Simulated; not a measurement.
# C4O4, a composed functional: a self-consistent calculation at fixed positions

Program: an electronic-structure code (development build), plane waves with its own PAW datasets. The cell is strained, with displaced atoms. It was generated, and needn't be a real material.

## Input

Lengths are in Å, energies in eV and positions fractional. Keys for the starting density, mixing and convergence are left out.

```yaml
crystal:
  lattice:
    - [5.59983326, -0.00872074, 0.00540403]
    - [-0.00872074, 5.56686383, -0.0182509]
    - [0.00540403, -0.0182509, 5.57303923]
  atoms:
    - { symbol: C, position: [0.96556808, 0.95971428, 0.95666942] }
    - { symbol: C, position: [0.54655964, 0.04923372, 0.44641946] }
    - { symbol: C, position: [0.4638628, 0.54574229, 0.04231817] }
    - { symbol: C, position: [0.04623445, 0.45179519, 0.54488107] }
    - { symbol: O, position: [0.06172225, 0.05675876, 0.06128685] }
    - { symbol: O, position: [0.44087576, 0.93599148, 0.57209095] }
    - { symbol: O, position: [0.56182228, 0.42606015, 0.94110387] }
    - { symbol: O, position: [0.93898272, 0.57838456, 0.43781198] }
kpoints:
  mp_grid: { grid: [3, 3, 3], shift: [0.0, 0.5, 0.0] }
magnetization:
  spin_polarized: false
scf:
  occupations: { method: gaussian, width: 0.0481 }
  lower_state_search: "off"
hamiltonian:
  pseudopotentials: { kind: paw }
  xc: { exchange: r2scan, correlation: pbe }
total_charge: 2
basis:
  ecutwfc: 500
```

## Result

- Free energy: -3259.6702 eV per cell, -407.4588 eV per atom (its zero depends on the PAW datasets)
- Energy extrapolated to zero smearing: -3259.6562 eV per cell
- Valence electrons: 38
- k-points at the start of the run: 14
- Spin: not polarised

Electrons near each atom are the smooth valence density's integral over a sphere (radii in Å: C 1.06, O 0.95). The spheres may overlap, only waves up to 11 Å⁻¹ are summed, and the values aren't ionic charges.

| Atom | Electrons |
|---|---|
| C 1 | 5.59 |
| C 2 | 4.63 |
| C 3 | 5.14 |
| C 4 | 4.68 |
| O 5 | 6.35 |
| O 6 | 5.98 |
| O 7 | 6.17 |
| O 8 | 5.99 |

Long-wave Fourier components of the smooth valence density, as its integral over the cell times exp(-iG·r), in electrons:

| h k l | d, Å | Re | Im |
|---|---|---|---|
| 1 0 0 | 5.600 | -0.02 | 0.04 |
| 0 0 1 | 5.573 | 0.27 | 0.09 |
| 0 1 0 | 5.567 | 0.48 | 0.16 |
| 1 -1 0 | 3.954 | 0.25 | -4.93 |
| 1 0 1 | 3.954 | 0.08 | -4.36 |
| 0 1 -1 | 3.951 | 0.03 | -4.88 |
| 1 0 -1 | 3.946 | -0.40 | 4.16 |
| 1 1 0 | 3.942 | 0.33 | -3.43 |
| 0 1 1 | 3.926 | 0.36 | -4.57 |
| 1 -1 1 | 3.234 | 21.3 | -1.46 |
| 1 1 -1 | 3.223 | 21.8 | -0.94 |
| 1 -1 -1 | 3.216 | 21.7 | 0.68 |
| 1 1 1 | 3.213 | 22.5 | 0.07 |
| 2 0 0 | 2.800 | 18.5 | -0.61 |

This state isn't known to be the ground state.
